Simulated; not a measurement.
# Sb2Li6, a composed functional: a self-consistent calculation at fixed positions

Program: an electronic-structure code (development build), plane waves with its own PAW datasets. The cell is strained, with displaced atoms. It was generated, and needn't be a real material.

## Input

Lengths are in Å, energies in eV and positions fractional. Keys for the starting density, mixing and convergence are left out.

```yaml
crystal:
  lattice:
    - [4.745607, -0.057329, -0.038284]
    - [-2.422452, 3.977788, 0.04097]
    - [-0.067666, 0.044549, 8.015839]
  atoms:
    - { symbol: Sb, position: [0.283098, 0.664868, 0.245611] }
    - { symbol: Sb, position: [0.681356, 0.319771, 0.753775] }
    - { symbol: Li, position: [0.990699, 0.949212, 0.233648] }
    - { symbol: Li, position: [0.954377, 0.014966, 0.75371] }
    - { symbol: Li, position: [0.34218, 0.696151, 0.558945] }
    - { symbol: Li, position: [0.653952, 0.328411, 0.072995] }
    - { symbol: Li, position: [0.37131, 0.683787, 0.917497] }
    - { symbol: Li, position: [0.659282, 0.333425, 0.409964] }
kpoints:
  mp_grid: { grid: [5, 5, 3], shift: [0.5, 0.0, 0.5] }
magnetization:
  spin_polarized: false
scf:
  occupations: { method: fermi_dirac }
  lower_state_search: "off"
hamiltonian:
  pseudopotentials: { kind: paw }
  xc:
    exchange: { pbe: { weight: 1.0, kappa: 0.67, mu: 0.27 } }
    correlation: pbe
basis:
  ecutwfc: 420
```

## Result

- Free energy: -14281.3708 eV per cell, -1785.1713 eV per atom (its zero depends on the PAW datasets)
- Energy extrapolated to zero smearing: -14281.3692 eV per cell
- Valence electrons: 48
- k-points at the start of the run: 38
- Spin: not polarised

Electrons near each atom are the smooth valence density's integral over a sphere (radii in Å: Sb 1.40, Li 1.40). The spheres may overlap, only waves up to 11 Å⁻¹ are summed, and the values aren't ionic charges.

| Atom | Electrons |
|---|---|
| Sb 1 | 13.32 |
| Sb 2 | 13.30 |
| Li 3 | 2.84 |
| Li 4 | 2.85 |
| Li 5 | 2.71 |
| Li 6 | 2.75 |
| Li 7 | 2.70 |
| Li 8 | 2.67 |

Long-wave Fourier components of the smooth valence density, as its integral over the cell times exp(-iG·r), in electrons:

| h k l | d, Å | Re | Im |
|---|---|---|---|
| 0 0 1 | 8.015 | 1.03 | -0.30 |
| 1 -1 0 | 4.111 | -15.6 | -0.87 |
| 1 0 0 | 4.023 | -7.77 | 0.16 |
| 0 0 2 | 4.007 | -21.4 | 0.24 |
| 0 1 0 | 3.948 | -9.72 | 0.21 |
| 1 -1 -1 | 3.688 | -10.1 | -0.98 |
| 1 -1 1 | 3.629 | 10.6 | 0.96 |
| 1 0 -1 | 3.608 | 16.7 | 2.59 |
| 1 0 1 | 3.584 | -17.0 | -1.90 |
| 0 1 1 | 3.557 | 15.4 | 1.09 |
| 0 1 -1 | 3.527 | -15.5 | -1.50 |
| 1 -1 -2 | 2.898 | 6.26 | 0.93 |
| 1 0 -2 | 2.851 | 0.30 | 0.57 |
| 1 -1 2 | 2.842 | 6.48 | 0.63 |

This state isn't known to be the ground state.
